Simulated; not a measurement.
# Pb2Ni3S2Bi4P4, r2SCAN +U: a self-consistent calculation at fixed positions

Program: an electronic-structure code (development build), plane waves with its own PAW datasets. The cell is a stack of two films. It was generated, and needn't be a real material.

## Input

Lengths are in Å, energies in eV and positions fractional. Keys for the starting density, mixing and convergence are left out.

```yaml
crystal:
  lattice:
    - [4.978081, -0.032355, -0.134455]
    - [-2.517058, 4.422586, 0.110445]
    - [-0.462701, 0.171733, 17.347319]
  atoms:
    - { symbol: Pb, position: [0.899368, 0.905362, 0.138609] }
    - { symbol: Pb, position: [0.229342, 0.556741, 0.297296] }
    - { symbol: Ni, position: [0.379308, 0.435454, 0.136971] }
    - { symbol: Ni, position: [0.235082, 0.095105, 0.298025] }
    - { symbol: Ni, position: [0.385517, 0.882653, 0.136143] }
    - { symbol: S, position: [0.624131, 0.270864, 0.226528] }
    - { symbol: S, position: [0.081522, 0.481599, 0.035181] }
    - { symbol: Bi, position: [0.516946, 0.957008, 0.417803] }
    - { symbol: Bi, position: [0.196759, 0.296926, 0.584619] }
    - { symbol: Bi, position: [0.893031, 0.610841, 0.73992] }
    - { symbol: Bi, position: [0.531952, 0.931274, 0.898906] }
    - { symbol: P, position: [0.197891, 0.263425, 0.4643] }
    - { symbol: P, position: [0.874871, 0.616168, 0.623003] }
    - { symbol: P, position: [0.519837, 0.922983, 0.786426] }
    - { symbol: P, position: [0.181726, 0.250912, 0.943098] }
kpoints:
  mp_grid: { grid: [4, 4, 1], shift: [0.0, 0.5, 0.5] }
magnetization:
  spin_polarized: false
scf:
  occupations: { method: fermi_dirac }
  lower_state_search: "off"
hamiltonian:
  pseudopotentials: { kind: paw }
  xc: r2scan
  hubbard:
    projectors: all-electron-ortho-atomic
    sites: [{ species: Ni, l: d, u_eff: 6.05 }]
basis:
  ecutwfc: 500
```

## Result

- Free energy: -95848.8972 eV per cell, -6389.9265 eV per atom (its zero depends on the PAW datasets)
- Energy extrapolated to zero smearing: -95848.7615 eV per cell
- Valence electrons: 174
- k-points at the start of the run: 8
- Spin: not polarised

Electrons near each atom are the smooth valence density's integral over a sphere (radii in Å: Pb 1.40, Ni 1.38, S 1.32, Bi 1.40, P 1.39). The spheres may overlap, only waves up to 11 Å⁻¹ are summed, and the values aren't ionic charges.

| Atom | Electrons |
|---|---|
| Pb 1 | 12.15 |
| Pb 2 | 12.14 |
| Ni 3 | 17.97 |
| Ni 4 | 17.94 |
| Ni 5 | 17.86 |
| S 6 | 5.45 |
| S 7 | 5.31 |
| Bi 8 | 12.78 |
| Bi 9 | 13.08 |
| Bi 10 | 13.20 |
| Bi 11 | 13.31 |
| P 12 | 4.85 |
| P 13 | 5.06 |
| P 14 | 5.31 |
| P 15 | 4.24 |

Eigenvalues of the Hubbard occupation matrices (for one spin):

- Ni 3 3d: 0.72 0.92 0.96 0.97 0.97
- Ni 4 3d: 0.79 0.90 0.96 0.96 0.97
- Ni 5 3d: 0.77 0.92 0.95 0.96 0.97

Long-wave Fourier components of the smooth valence density, as its integral over the cell times exp(-iG·r), in electrons:

| h k l | d, Å | Re | Im |
|---|---|---|---|
| 0 0 1 | 17.326 | 12.4 | -42.4 |
| 0 0 2 | 8.663 | -24.7 | -20.4 |
| 0 0 3 | 5.775 | -16.8 | -4.49 |
| 0 1 0 | 4.405 | 13.4 | 1.56 |
| 1 -1 0 | 4.353 | -0.61 | 9.24 |
| 0 0 4 | 4.332 | -32.2 | -0.65 |
| 1 0 0 | 4.308 | -19.6 | -43.0 |
| 0 1 1 | 4.289 | -3.92 | 1.36 |
| 1 -1 -1 | 4.279 | -10.2 | 15.5 |
| 0 1 -1 | 4.250 | 9.91 | 29.4 |
| 1 0 -1 | 4.218 | 24.4 | -14.8 |
| 1 -1 1 | 4.167 | -1.22 | -2.80 |
| 1 0 1 | 4.145 | -49.3 | 22.0 |
| 1 -1 -2 | 3.981 | 0.39 | 47.4 |

This state isn't known to be the ground state.
